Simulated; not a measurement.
# Cd2Br4, a composed functional: a self-consistent calculation at fixed positions

Program: an electronic-structure code (development build), plane waves with its own PAW datasets. The cell is a known structure type with other elements put in, at an estimated volume, with no exact symmetry. It was generated, and needn't be a real material.

## Input

Lengths are in Å, energies in eV and positions fractional. Keys for the starting density, mixing and convergence are left out.

```yaml
crystal:
  lattice:
    - [5.86328936, 3.31543865, 0.09012786]
    - [-2.01166111, 3.41456604, -0.01687249]
    - [2.03872096, 1.12311917, 6.43233232]
  atoms:
    - { symbol: Cd, position: [0.995407, 0.011538, 0.99023] }
    - { symbol: Cd, position: [0.529881, 0.495276, 0.997518] }
    - { symbol: Br, position: [0.255626, 0.518246, 0.73347] }
    - { symbol: Br, position: [0.732359, 0.015194, 0.761677] }
    - { symbol: Br, position: [0.24035, 0.00471, 0.268846] }
    - { symbol: Br, position: [0.743199, 0.508384, 0.265059] }
kpoints:
  mp_grid: { grid: [3, 5, 3], shift: [0.5, 0.5, 0.0] }
magnetization:
  spin_polarized: false
scf:
  occupations: { method: fermi_dirac }
  lower_state_search: "off"
hamiltonian:
  pseudopotentials: { kind: paw }
  xc: { exchange: { rpbe: 0.15, rpw86: 0.85 }, correlation: lda }
basis:
  ecutwfc: 420
```

## Result

- Free energy: -28118.5209 eV per cell, -4686.4202 eV per atom (its zero depends on the PAW datasets)
- Energy extrapolated to zero smearing: -28118.5209 eV per cell
- Valence electrons: 68
- k-points at the start of the run: 23
- Spin: not polarised

Electrons near each atom are the smooth valence density's integral over a sphere (radii in Å: Cd 1.40, Br 1.40). The spheres may overlap, only waves up to 11 Å⁻¹ are summed, and the values aren't ionic charges.

| Atom | Electrons |
|---|---|
| Cd 1 | 18.57 |
| Cd 2 | 18.65 |
| Br 3 | 6.08 |
| Br 4 | 6.17 |
| Br 5 | 6.07 |
| Br 6 | 6.10 |

Long-wave Fourier components of the smooth valence density, as its integral over the cell times exp(-iG·r), in electrons:

| h k l | d, Å | Re | Im |
|---|---|---|---|
| 0 0 1 | 6.401 | 34.4 | 1.32 |
| 1 0 0 | 6.303 | -0.42 | 3.71 |
| 1 0 1 | 5.581 | 0.19 | 4.76 |
| 0 1 0 | 3.962 | -0.02 | -1.42 |
| 1 0 -1 | 3.861 | 0.21 | 4.12 |
| 0 1 -1 | 3.381 | 0.38 | -2.20 |
| 1 -1 0 | 3.376 | 28.0 | -1.70 |
| 1 0 2 | 3.374 | -0.61 | 4.39 |
| 0 1 1 | 3.357 | 0.55 | -0.87 |
| 1 1 0 | 3.334 | 28.9 | -2.91 |
| 2 0 1 | 3.331 | 28.2 | -3.29 |
| 1 -1 1 | 3.261 | 14.6 | -1.51 |
| 1 1 1 | 3.202 | 15.0 | -0.78 |
| 0 0 2 | 3.200 | 15.2 | 3.34 |

This state isn't known to be the ground state.
